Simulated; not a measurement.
# Zr4C2S2, PBE: a self-consistent calculation at fixed positions

Program: an electronic-structure code (development build), plane waves with its own PAW datasets. The cell matches entry 9008972 of the Crystallography Open Database, at 1.016 times its volume per atom.

## Input

Lengths are in Å, energies in eV and positions fractional. Keys for the starting density, mixing and convergence are left out.

```yaml
crystal:
  lattice:
    - [1.706884, 2.956407, 0.0]
    - [-1.706884, 2.956407, 0.0]
    - [0.0, 0.0, 12.173359]
  atoms:
    - { symbol: Zr, position: [0.33333, 0.33334, 0.099] }
    - { symbol: Zr, position: [0.66666, 0.66667, 0.599] }
    - { symbol: Zr, position: [0.33333, 0.33334, 0.401] }
    - { symbol: Zr, position: [0.66667, 0.66667, 0.901] }
    - { symbol: C, position: [0.0, 0.0, 0.0] }
    - { symbol: C, position: [0.0, 0.0, 0.5] }
    - { symbol: S, position: [0.66667, 0.66666, 0.25] }
    - { symbol: S, position: [0.33334, 0.33333, 0.75] }
kpoints:
  mp_grid: { grid: [6, 6, 2], shift: [0.0, 0.0, 0.0] }
magnetization:
  spin_polarized: false
scf:
  occupations: { method: gaussian, width: 0.2657 }
  lower_state_search: "off"
hamiltonian:
  pseudopotentials: { kind: paw }
  xc: pbe
basis:
  ecutwfc: 420
```

## Result

- Free energy: -19052.5087 eV per cell, -2381.5636 eV per atom (its zero depends on the PAW datasets)
- Energy extrapolated to zero smearing: -19052.4894 eV per cell
- Valence electrons: 68
- k-points at the start of the run: 14
- Spin: not polarised

Electrons near each atom are the smooth valence density's integral over a sphere (radii in Å: Zr 1.40, C 1.06, S 1.32). The spheres may overlap, only waves up to 11 Å⁻¹ are summed, and the values aren't ionic charges.

| Atom | Electrons |
|---|---|
| Zr 1 | 10.25 |
| Zr 2 | 10.25 |
| Zr 3 | 10.25 |
| Zr 4 | 10.25 |
| C 5 | 3.90 |
| C 6 | 3.90 |
| S 7 | 5.54 |
| S 8 | 5.54 |

Long-wave Fourier components of the smooth valence density, as its integral over the cell times exp(-iG·r), in electrons:

| h k l | d, Å | Re | Im |
|---|---|---|---|
| 0 0 2 | 6.087 | 10.1 | 0.00 |
| 0 0 4 | 3.043 | -8.57 | 0.00 |
| 0 1 0 | 2.956 | -9.39 | 0.00 |
| 1 0 0 | 2.956 | -9.39 | 0.00 |
| 1 1 0 | 2.956 | -9.39 | 0.00 |
| 0 1 1 | 2.873 | -7.10 | 0.00 |
| 0 1 -1 | 2.873 | 7.10 | 0.00 |
| 1 0 1 | 2.873 | -7.10 | 0.00 |
| 1 0 -1 | 2.873 | 7.10 | 0.00 |
| 1 1 1 | 2.873 | 7.10 | 0.00 |
| 1 1 -1 | 2.873 | -7.10 | 0.00 |
| 0 1 2 | 2.659 | 2.98 | 0.00 |
| 0 1 -2 | 2.659 | 2.98 | 0.00 |
| 1 0 2 | 2.659 | 2.98 | 0.00 |

This state isn't known to be the ground state.
